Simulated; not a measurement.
# Be2Li2P2, PBE: a self-consistent calculation at fixed positions

Program: an electronic-structure code (development build), plane waves with its own PAW datasets. The cell is strained, with displaced atoms. It was generated, and needn't be a real material.

## Input

Lengths are in Å, energies in eV and positions fractional. Keys for the starting density, mixing and convergence are left out.

```yaml
crystal:
  lattice:
    - [3.566718, -0.018341, -0.004532]
    - [-0.018341, 3.533483, -0.042332]
    - [-0.007557, -0.070596, 5.971834]
  atoms:
    - { symbol: Be, position: [0.984698, 0.018779, 0.009488] }
    - { symbol: Be, position: [0.506816, 0.493592, 0.001518] }
    - { symbol: Li, position: [0.480201, 0.960367, 0.648604] }
    - { symbol: Li, position: [0.981745, 0.508412, 0.356176] }
    - { symbol: P, position: [0.488494, 0.985346, 0.210164] }
    - { symbol: P, position: [0.997597, 0.51329, 0.793021] }
kpoints:
  mp_grid: { grid: [5, 5, 3], shift: [0.5, 0.5, 0.5] }
magnetization:
  spin_polarized: false
scf:
  occupations: { method: fermi_dirac }
  lower_state_search: "off"
hamiltonian:
  pseudopotentials: { kind: paw }
  xc: pbe
basis:
  ecutwfc: 420
```

## Result

- Free energy: -2109.7022 eV per cell, -351.6170 eV per atom (its zero depends on the PAW datasets)
- Energy extrapolated to zero smearing: -2109.7022 eV per cell
- Valence electrons: 20
- k-points at the start of the run: 38
- Spin: not polarised

Electrons near each atom are the smooth valence density's integral over a sphere (radii in Å: Be 1.31, Li 1.40, P 1.39). The spheres may overlap, only waves up to 11 Å⁻¹ are summed, and the values aren't ionic charges.

| Atom | Electrons |
|---|---|
| Be 1 | 2.44 |
| Be 2 | 2.45 |
| Li 3 | 2.81 |
| Li 4 | 2.80 |
| P 5 | 4.88 |
| P 6 | 4.85 |

Long-wave Fourier components of the smooth valence density, as the integral over the cell of the density times exp(-iG·r), in electrons:

| h k l | d, Å | Re | Im |
|---|---|---|---|
| 0 0 1 | 5.971 | 1.91 | -0.07 |
| 1 0 0 | 3.567 | 0.00 | -0.04 |
| 0 1 0 | 3.533 | -0.06 | 0.92 |
| 0 1 -1 | 3.072 | 0.33 | 0.57 |
| 1 0 -1 | 3.066 | -0.21 | -0.74 |
| 1 0 1 | 3.058 | 0.19 | 0.85 |
| 0 1 1 | 3.009 | -0.25 | -1.07 |
| 0 0 2 | 2.985 | -3.00 | 0.01 |
| 1 -1 0 | 2.523 | -4.96 | -0.11 |
| 1 1 0 | 2.497 | -4.76 | -0.84 |
| 1 -1 1 | 2.337 | 1.73 | 0.02 |
| 1 1 -1 | 2.319 | 1.74 | 0.33 |
| 1 -1 -1 | 2.312 | 2.24 | 0.11 |
| 0 1 -2 | 2.307 | -0.40 | 3.59 |

This state isn't known to be the ground state.
